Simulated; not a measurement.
# Ce4Mn2C6, PBE: a self-consistent calculation at fixed positions

Program: an electronic-structure code (development build), plane waves with its own PAW datasets. The cell is a known structure type with other elements put in, at an estimated volume. It was generated, and needn't be a real material.

## Input

Lengths are in Å, energies in eV and positions fractional. Keys for the starting density, mixing and convergence are left out.

```yaml
crystal:
  lattice:
    - [0.0, 3.39677378, 0.0]
    - [3.69798136, 0.0, 0.0]
    - [3.69798136, 3.39677278, -12.28745318]
  atoms:
    - { symbol: Ce, position: [0.35332, 0.35332, 0.14668], spin: 1.0 }
    - { symbol: Ce, position: [0.35332, 0.35332, 0.64668], spin: -1.0 }
    - { symbol: Ce, position: [0.64668, 0.64668, 0.35332], spin: 1.0 }
    - { symbol: Ce, position: [0.64668, 0.64668, 0.85332], spin: -1.0 }
    - { symbol: Mn, position: [0.0, 0.0, 0.0], spin: 4.5 }
    - { symbol: Mn, position: [0.0, 0.0, 0.5], spin: -4.5 }
    - { symbol: C, position: [0.0, 0.5, 0.0], spin: 0.0 }
    - { symbol: C, position: [0.0, 0.5, 0.5], spin: 0.0 }
    - { symbol: C, position: [0.1638, 0.1638, 0.3362], spin: 0.0 }
    - { symbol: C, position: [0.1638, 0.1638, 0.8362], spin: 0.0 }
    - { symbol: C, position: [0.8362, 0.8362, 0.1638], spin: 0.0 }
    - { symbol: C, position: [0.8362, 0.8362, 0.6638], spin: 0.0 }
kpoints:
  mp_grid: { grid: [6, 5, 2], shift: [0.5, 0.0, 0.5] }
magnetization:
  spin_polarized: true
scf:
  occupations: { method: fermi_dirac }
hamiltonian:
  pseudopotentials: { kind: paw }
  xc: pbe
basis:
  ecutwfc: 420
```

## Result

- Free energy: -35604.9867 eV per cell, -2967.0822 eV per atom (its zero depends on the PAW datasets)
- Energy extrapolated to zero smearing: -35604.8173 eV per cell
- Valence electrons: 102
- k-points at the start of the run: 30
- Spin: collinear
- Total spin moment of the cell: about 0.0 μB

Electrons near each atom are the smooth valence density's integral over a sphere (radii in Å: Ce 1.40, Mn 1.40, C 1.06). The spheres may overlap, only waves up to 11 Å⁻¹ are summed, and the values aren't ionic charges. The spin moments are the program's own, from other spheres that don't overlap.

| Atom | Electrons | Spin moment, μB |
|---|---|---|
| Ce 1 | 9.66 | -0.01 |
| Ce 2 | 9.66 | 0.01 |
| Ce 3 | 9.66 | 0.01 |
| Ce 4 | 9.66 | -0.01 |
| Mn 5 | 15.67 | 0.90 |
| Mn 6 | 15.67 | -0.90 |
| C 7 | 4.03 | -0.07 |
| C 8 | 4.03 | 0.07 |
| C 9 | 3.79 | 0.02 |
| C 10 | 3.79 | -0.02 |
| C 11 | 3.79 | -0.02 |
| C 12 | 3.79 | 0.02 |

Long-wave Fourier components of the smooth valence density, as its integral over the cell times exp(-iG·r), in electrons:

| h k l | d, Å | Re | Im |
|---|---|---|---|
| 0 0 2 | 6.144 | 17.4 | 0.00 |
| 0 1 0 | 3.541 | 8.77 | 0.00 |
| 0 1 2 | 3.541 | 8.77 | 0.00 |
| 1 0 2 | 3.274 | 19.6 | 0.00 |
| 1 0 0 | 3.274 | 19.6 | 0.00 |
| 0 0 4 | 3.072 | 4.34 | 0.00 |
| 0 1 -2 | 2.745 | 20.9 | 0.00 |
| 0 1 4 | 2.745 | 20.9 | 0.00 |
| 1 0 4 | 2.615 | 27.7 | 0.00 |
| 1 0 -2 | 2.615 | 27.7 | 0.00 |
| 1 1 2 | 2.502 | 34.5 | 0.00 |
| 1 -1 0 | 2.502 | 34.5 | 0.00 |
| 1 1 0 | 2.317 | 7.85 | 0.00 |
| 1 1 4 | 2.317 | 7.85 | 0.00 |

This state isn't known to be the ground state. An open f shell has many self-consistent states, and a run often ends in a higher one.
